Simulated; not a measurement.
# MgPbLi2, a composed functional: a self-consistent calculation at fixed positions

Program: an electronic-structure code (development build), plane waves with its own PAW datasets. The cell matches entry 1522014 of the Crystallography Open Database, at 1.043 times its volume per atom.

## Input

Lengths are in Å, energies in eV and positions fractional. Keys for the starting density, mixing and convergence are left out.

```yaml
crystal:
  lattice:
    - [0.0, 3.438476, 3.438476]
    - [3.438476, 0.0, 3.438476]
    - [3.438476, 3.438476, 0.0]
  atoms:
    - { symbol: Mg, position: [0.0, 0.0, 0.0] }
    - { symbol: Pb, position: [0.5, 0.5, 0.5] }
    - { symbol: Li, position: [0.25, 0.25, 0.25] }
    - { symbol: Li, position: [0.75, 0.75, 0.75] }
kpoints:
  mp_grid: { grid: [3, 3, 3], shift: [0, 0, 0] }
magnetization:
  spin_polarized: false
scf:
  occupations: { method: fermi_dirac }
hamiltonian:
  pseudopotentials: { kind: paw }
  xc: { exchange: pbesol, correlation: pbesol, exx: { coeff: 0.445 } }
basis:
  ecutwfc: 420
```

## Result

The hybrid ran on the mesh above. Its free energy and density were then corrected to a 5×5×5 mesh, by adding the change that a PBEsol run showed between the two meshes.

- Free energy: -14158.9153 eV per cell, -3539.7288 eV per atom (its zero depends on the PAW datasets)
- Valence electrons: 30
- k-points at the start of the run: 4
- Spin: not polarised

Electrons near each atom are the smooth valence density's integral over a sphere (radii in Å: Mg 1.40, Pb 1.40, Li 1.40). The spheres may overlap, only waves up to 11 Å⁻¹ are summed, and the values aren't ionic charges.

| Atom | Electrons |
|---|---|
| Mg 1 | 8.73 |
| Pb 2 | 12.10 |
| Li 3 | 2.67 |
| Li 4 | 2.67 |

Long-wave Fourier components of the smooth valence density, as its integral over the cell times exp(-iG·r), in electrons:

| h k l | d, Å | Re | Im |
|---|---|---|---|
| 0 0 1 | 3.970 | -1.76 | 0.00 |
| 0 1 0 | 3.970 | -1.76 | 0.00 |
| 1 0 0 | 3.970 | -1.76 | 0.00 |
| 1 1 1 | 3.970 | -1.76 | 0.00 |
| 0 1 1 | 3.438 | 12.0 | 0.00 |
| 1 0 1 | 3.438 | 12.0 | 0.00 |
| 1 1 0 | 3.438 | 12.0 | 0.00 |
| 0 1 -1 | 2.431 | 15.4 | 0.00 |
| 1 0 -1 | 2.431 | 15.4 | 0.00 |
| 1 1 2 | 2.431 | 15.4 | 0.00 |
| 1 2 1 | 2.431 | 15.4 | 0.00 |
| 1 -1 0 | 2.431 | 15.4 | 0.00 |
| 2 1 1 | 2.431 | 15.4 | 0.00 |
| 0 1 2 | 2.074 | 1.41 | 0.00 |

This state isn't known to be the ground state.
